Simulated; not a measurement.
# F8V2, LC-ωPBE: a self-consistent calculation at fixed positions

Program: an electronic-structure code (development build), plane waves with its own PAW datasets. The cell is strained, with displaced atoms. It was generated, and needn't be a real material.

## Input

Lengths are in Å, energies in eV and positions fractional. Keys for the starting density, mixing and convergence are left out.

```yaml
crystal:
  lattice:
    - [2.637519, 0.070905, -4.629671]
    - [0.186325, 5.373089, 0.029192]
    - [2.642003, 0.123025, 4.63176]
  atoms:
    - { symbol: F, position: [0.663647, 0.4219, 0.349932] }
    - { symbol: F, position: [0.833286, 0.900977, 0.654056] }
    - { symbol: F, position: [0.329787, 0.585117, 0.65525] }
    - { symbol: F, position: [0.163085, 0.066778, 0.341572] }
    - { symbol: V, position: [0.993381, 0.995255, 0.007944] }
    - { symbol: V, position: [0.49435, 0.490939, 0.9973] }
    - { symbol: F, position: [0.153968, 0.296203, 0.9055] }
    - { symbol: F, position: [0.323868, 0.796011, 0.074831] }
    - { symbol: F, position: [0.830325, 0.700794, 0.078669] }
    - { symbol: F, position: [0.671347, 0.197444, 0.92627] }
kpoints:
  mp_grid: { grid: [3, 2, 3], shift: [0, 0, 0] }
magnetization:
  spin_polarized: false
scf:
  occupations: { method: methfessel_paxton, width: 0.0177 }
hamiltonian:
  pseudopotentials: { kind: paw }
  xc: lc_wpbe
basis:
  ecutwfc: 420
```

## Result

The hybrid ran on the mesh above. Its free energy and density were then corrected to a 4×4×4 mesh, by adding the change that a PBE run showed between the two meshes.

- Free energy: -12302.6825 eV per cell, -1230.2682 eV per atom (its zero depends on the PAW datasets)
- Valence electrons: 82
- k-points at the start of the run: 10
- Spin: not polarised

Electrons near each atom are the smooth valence density's integral over a sphere (radii in Å: F 0.96, V 1.40). The spheres may overlap, only waves up to 11 Å⁻¹ are summed, and the values aren't ionic charges.

| Atom | Electrons |
|---|---|
| F 1 | 6.81 |
| F 2 | 6.73 |
| F 3 | 6.83 |
| F 4 | 6.81 |
| V 5 | 14.42 |
| V 6 | 14.50 |
| F 7 | 6.75 |
| F 8 | 6.77 |
| F 9 | 6.75 |
| F 10 | 6.76 |

Long-wave Fourier components of the smooth valence density, as the integral over the cell of the density times exp(-iG·r), in electrons:

| h k l | d, Å | Re | Im |
|---|---|---|---|
| 0 1 0 | 5.362 | -0.10 | 1.23 |
| 1 0 -1 | 4.630 | -0.03 | 0.37 |
| 0 0 1 | 4.581 | 27.9 | 0.23 |
| 1 0 0 | 4.580 | 0.91 | 0.28 |
| 0 1 1 | 3.605 | 1.75 | -1.75 |
| 1 1 0 | 3.584 | 24.9 | 1.11 |
| 1 -1 -1 | 3.524 | 26.3 | 0.69 |
| 1 1 -1 | 3.486 | 26.0 | 2.96 |
| 1 -1 0 | 3.389 | 23.6 | -0.58 |
| 0 1 -1 | 3.372 | -0.92 | 0.50 |
| 0 2 0 | 2.681 | 8.28 | 1.65 |
| 1 0 -2 | 2.664 | -0.91 | 2.09 |
| 2 0 -1 | 2.663 | 17.2 | 1.35 |
| 1 0 1 | 2.635 | 0.72 | 0.11 |

This state isn't known to be the ground state.
